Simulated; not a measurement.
# CaMg2As2, PBE: a self-consistent calculation at fixed positions

Program: an electronic-structure code (development build), plane waves with its own PAW datasets. The cell is a slab in vacuum. It was generated, and needn't be a real material.

## Input

Lengths are in Å, energies in eV and positions fractional. Keys for the starting density, mixing and convergence are left out.

```yaml
crystal:
  lattice:
    - [4.255234, 0.0, 0.0]
    - [1.806322, -3.843498, 0.0]
    - [0.0, 0.0, 23.14278163]
  atoms:
    - { symbol: Ca, position: [0.911954, 0.960706, 0.63271485] }
    - { symbol: Mg, position: [0.234216, 0.37635, 0.50121212] }
    - { symbol: Mg, position: [0.76215, 0.641177, 0.40512977] }
    - { symbol: As, position: [0.28625, 0.290508, 0.36728515] }
    - { symbol: As, position: [0.610321, 0.65201, 0.5431619] }
kpoints:
  mp_grid: { grid: [5, 5, 1], shift: [0.0, 0.0, 0.0] }
magnetization:
  spin_polarized: false
scf:
  occupations: { method: fermi_dirac }
  lower_state_search: "off"
hamiltonian:
  pseudopotentials: { kind: paw }
  xc: pbe
efield:
  axis: 3
  dipole_correction: true
basis:
  ecutwfc: 420
```

## Result

- Free energy: -15377.4123 eV per cell, -3075.4825 eV per atom (its zero depends on the PAW datasets)
- Energy extrapolated to zero smearing: -15377.3639 eV per cell
- Valence electrons: 60
- k-points at the start of the run: 13
- Spin: not polarised

Electrons near each atom are the smooth valence density's integral over a sphere (radii in Å: Ca 1.40, Mg 1.40, As 1.40). The spheres may overlap, only waves up to 11 Å⁻¹ are summed, and the values aren't ionic charges.

| Atom | Electrons |
|---|---|
| Ca 1 | 8.29 |
| Mg 2 | 8.93 |
| Mg 3 | 9.03 |
| As 4 | 13.92 |
| As 5 | 14.09 |

Long-wave Fourier components of the smooth valence density, as its integral over the cell times exp(-iG·r), in electrons:

| h k l | d, Å | Re | Im |
|---|---|---|---|
| 0 0 1 | 23.143 | -49.1 | -5.27 |
| 0 0 2 | 11.571 | 23.4 | 6.42 |
| 0 0 3 | 7.714 | 1.30 | -1.63 |
| 0 0 4 | 5.786 | -12.3 | -7.23 |
| 0 0 5 | 4.629 | 7.70 | 15.8 |
| 0 0 6 | 3.857 | 4.98 | -20.0 |
| 1 0 0 | 3.851 | -4.61 | -0.36 |
| 0 1 0 | 3.844 | -13.8 | 0.48 |
| 1 0 1 | 3.799 | -3.15 | 2.66 |
| 1 0 -1 | 3.799 | 13.8 | -3.81 |
| 0 1 1 | 3.792 | 5.17 | 5.49 |
| 0 1 -1 | 3.792 | 22.3 | -9.91 |
| 1 0 2 | 3.654 | 4.18 | -0.66 |
| 1 0 -2 | 3.654 | -17.7 | 4.96 |

This state isn't known to be the ground state.
